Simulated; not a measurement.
# Sn3Lu, r2SCAN: a self-consistent calculation at fixed positions

Program: an electronic-structure code (development build), plane waves with its own PAW datasets. The cell is a known structure type with other elements put in, then strained and with its atoms displaced. It was generated, and needn't be a real material.

## Input

Lengths are in Å, energies in eV and positions fractional. Keys for the starting density, mixing and convergence are left out.

```yaml
crystal:
  lattice:
    - [4.662557, 0.033717, -0.003854]
    - [0.033717, 4.645738, 0.015089]
    - [-0.003854, 0.015089, 4.568131]
  atoms:
    - { symbol: Sn, position: [0.994715, 0.531177, 0.484042] }
    - { symbol: Sn, position: [0.477559, 0.979287, 0.53658] }
    - { symbol: Sn, position: [0.494472, 0.492389, 0.988542] }
    - { symbol: Lu, position: [0.980733, 0.985854, 0.993704] }
kpoints:
  mp_grid: { grid: [4, 4, 4], shift: [0.5, 0.5, 0.0] }
magnetization:
  spin_polarized: false
scf:
  occupations: { method: fermi_dirac }
  lower_state_search: "off"
hamiltonian:
  pseudopotentials: { kind: paw }
  xc: r2scan
basis:
  ecutwfc: 500
```

## Result

- Free energy: -32860.5780 eV per cell, -8215.1445 eV per atom (its zero depends on the PAW datasets)
- Energy extrapolated to zero smearing: -32860.5496 eV per cell
- Valence electrons: 67
- k-points at the start of the run: 32
- Spin: not polarised

Electrons near each atom are the smooth valence density's integral over a sphere (radii in Å: Sn 1.40, Lu 1.40). The spheres may overlap, only waves up to 11 Å⁻¹ are summed, and the values aren't ionic charges.

| Atom | Electrons |
|---|---|
| Sn 1 | 12.28 |
| Sn 2 | 12.29 |
| Sn 3 | 12.26 |
| Lu 4 | 22.82 |

Long-wave Fourier components of the smooth valence density, as the integral over the cell of the density times exp(-iG·r), in electrons:

| h k l | d, Å | Re | Im |
|---|---|---|---|
| 1 0 0 | 4.662 | 9.91 | 0.98 |
| 0 1 0 | 4.645 | 9.99 | 4.85 |
| 0 0 1 | 4.568 | 10.2 | 2.97 |
| 1 1 0 | 3.315 | 9.20 | 3.59 |
| 0 1 1 | 3.268 | 9.07 | 1.33 |
| 1 -1 0 | 3.267 | 9.35 | -1.65 |
| 1 0 -1 | 3.266 | 8.52 | 5.52 |
| 1 0 1 | 3.260 | 9.00 | 0.02 |
| 0 1 -1 | 3.246 | 9.27 | -4.50 |
| 1 1 1 | 2.687 | 37.4 | 4.95 |
| 1 1 -1 | 2.679 | 36.5 | 4.40 |
| 1 -1 -1 | 2.665 | 37.5 | 1.92 |
| 1 -1 1 | 2.650 | 36.9 | 2.33 |
| 2 0 0 | 2.331 | 32.6 | 6.05 |

This state isn't known to be the ground state.
